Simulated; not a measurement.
# Rb2MoNaF6, a composed functional: a self-consistent calculation at fixed positions

Program: an electronic-structure code (development build), plane waves with its own PAW datasets. The cell is strained, with displaced atoms. It was generated, and needn't be a real material.

## Input

Lengths are in Å, energies in eV and positions fractional. Keys for the starting density, mixing and convergence are left out.

```yaml
crystal:
  lattice:
    - [-0.124653, 4.081241, 4.230221]
    - [4.597684, -0.20441, 4.309979]
    - [4.41158, 3.974895, -0.018306]
  atoms:
    - { symbol: Rb, position: [0.252361, 0.25761, 0.246514] }
    - { symbol: Rb, position: [0.736706, 0.751026, 0.751686] }
    - { symbol: Mo, position: [0.994283, 0.004209, 0.007402] }
    - { symbol: Na, position: [0.534977, 0.484762, 0.489925] }
    - { symbol: F, position: [0.764454, 0.22428, 0.244049] }
    - { symbol: F, position: [0.245643, 0.767002, 0.207482] }
    - { symbol: F, position: [0.239074, 0.762377, 0.757806] }
    - { symbol: F, position: [0.757268, 0.229481, 0.781376] }
    - { symbol: F, position: [0.231798, 0.240849, 0.780468] }
    - { symbol: F, position: [0.772794, 0.775762, 0.206773] }
kpoints:
  mp_grid: { grid: [4, 4, 4], shift: [0.5, 0.0, 0.5] }
magnetization:
  spin_polarized: false
scf:
  occupations: { method: fermi_dirac, width: 0.038 }
  lower_state_search: "off"
hamiltonian:
  pseudopotentials: { kind: paw }
  xc: { exchange: r2scan, correlation: pbe }
basis:
  ecutwfc: 500
```

## Result

- Free energy: -17878.8159 eV per cell, -1787.8816 eV per atom (its zero depends on the PAW datasets)
- Energy extrapolated to zero smearing: -17878.7857 eV per cell
- Valence electrons: 83
- k-points at the start of the run: 32
- Spin: not polarised

Electrons near each atom are the smooth valence density's integral over a sphere (radii in Å: Rb 1.40, Mo 1.40, Na 1.40, F 0.96). The spheres may overlap, only waves up to 11 Å⁻¹ are summed, and the values aren't ionic charges.

| Atom | Electrons |
|---|---|
| Rb 1 | 7.47 |
| Rb 2 | 7.48 |
| Mo 3 | 13.22 |
| Na 4 | 8.40 |
| F 5 | 6.77 |
| F 6 | 6.82 |
| F 7 | 6.73 |
| F 8 | 6.82 |
| F 9 | 6.78 |
| F 10 | 6.81 |

Long-wave Fourier components of the smooth valence density, as its integral over the cell times exp(-iG·r), in electrons:

| h k l | d, Å | Re | Im |
|---|---|---|---|
| 0 1 0 | 5.161 | 7.48 | -1.02 |
| 1 0 0 | 5.033 | 5.82 | 1.95 |
| 0 0 1 | 4.880 | 9.69 | -0.69 |
| 1 1 1 | 4.844 | 6.74 | 0.19 |
| 0 1 1 | 4.558 | 18.1 | 0.68 |
| 1 1 0 | 4.278 | 18.7 | 0.33 |
| 1 0 1 | 4.122 | 18.8 | -1.93 |
| 1 -1 0 | 3.172 | 12.5 | 0.20 |
| 1 2 1 | 3.139 | 12.5 | 0.29 |
| 1 0 -1 | 3.100 | 12.2 | -0.84 |
| 0 1 -1 | 3.002 | 13.0 | 1.85 |
| 1 1 2 | 2.954 | 11.9 | -1.26 |
| 2 1 1 | 2.935 | 11.4 | -1.17 |
| 0 2 1 | 2.780 | -2.09 | -2.58 |

This state isn't known to be the ground state.
